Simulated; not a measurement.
# Sb4S6, PBE: a self-consistent calculation at fixed positions

Program: an electronic-structure code (development build), plane waves with its own PAW datasets. The cell is a known structure type with other elements put in, then strained and with its atoms displaced. It was generated, and needn't be a real material.

## Input

Lengths are in Å, energies in eV and positions fractional. Keys for the starting density, mixing and convergence are left out.

```yaml
crystal:
  lattice:
    - [0.029559, 3.861296, -0.064379]
    - [6.671136, -1.877671, 0.158712]
    - [0.635998, 0.166508, -9.499653]
  atoms:
    - { symbol: Sb, position: [0.189534, 0.435093, 0.830484] }
    - { symbol: Sb, position: [0.801326, 0.551408, 0.120173] }
    - { symbol: Sb, position: [0.758734, 0.240792, 0.562463] }
    - { symbol: Sb, position: [0.367136, 0.770068, 0.44895] }
    - { symbol: S, position: [0.068903, 0.094684, 0.703271] }
    - { symbol: S, position: [0.923236, 0.895307, 0.289452] }
    - { symbol: S, position: [0.743114, 0.596507, 0.652385] }
    - { symbol: S, position: [0.184096, 0.453374, 0.312872] }
    - { symbol: S, position: [0.372249, 0.750186, 0.969249] }
    - { symbol: S, position: [0.617188, 0.226901, 0.047979] }
kpoints:
  mp_grid: { grid: [5, 3, 2], shift: [0.5, 0.5, 0.0] }
magnetization:
  spin_polarized: false
scf:
  occupations: { method: cold, width: 0.0314 }
  lower_state_search: "off"
hamiltonian:
  pseudopotentials: { kind: paw }
  xc: pbe
basis:
  ecutwfc: 420
```

## Result

- Free energy: -31349.9787 eV per cell, -3134.9979 eV per atom (its zero depends on the PAW datasets)
- Energy extrapolated to zero smearing: -31349.9787 eV per cell
- Valence electrons: 96
- k-points at the start of the run: 16
- Spin: not polarised

Electrons near each atom are the smooth valence density's integral over a sphere (radii in Å: Sb 1.40, S 1.32). The spheres may overlap, only waves up to 11 Å⁻¹ are summed, and the values aren't ionic charges.

| Atom | Electrons |
|---|---|
| Sb 1 | 12.96 |
| Sb 2 | 13.12 |
| Sb 3 | 13.13 |
| Sb 4 | 12.98 |
| S 5 | 5.44 |
| S 6 | 5.24 |
| S 7 | 5.26 |
| S 8 | 5.29 |
| S 9 | 5.24 |
| S 10 | 5.24 |

Long-wave Fourier components of the smooth valence density, as its integral over the cell times exp(-iG·r), in electrons:

| h k l | d, Å | Re | Im |
|---|---|---|---|
| 0 0 1 | 9.506 | -6.70 | 2.28 |
| 0 1 0 | 6.679 | -22.0 | 0.60 |
| 0 1 1 | 5.591 | 1.51 | -1.73 |
| 0 1 -1 | 5.347 | -28.3 | 0.64 |
| 0 0 2 | 4.753 | 7.82 | -5.11 |
| 0 1 2 | 3.962 | -4.92 | 5.43 |
| 0 1 -2 | 3.788 | 14.4 | 1.57 |
| 1 0 0 | 3.721 | 3.31 | 3.18 |
| 1 -1 0 | 3.694 | -14.7 | 7.78 |
| 1 0 1 | 3.521 | 10.2 | 1.61 |
| 1 -1 1 | 3.466 | -1.60 | -7.02 |
| 1 -1 -1 | 3.421 | 20.3 | -9.27 |
| 1 0 -1 | 3.412 | -3.45 | -2.99 |
| 0 2 0 | 3.340 | -5.22 | 0.42 |

This state isn't known to be the ground state.
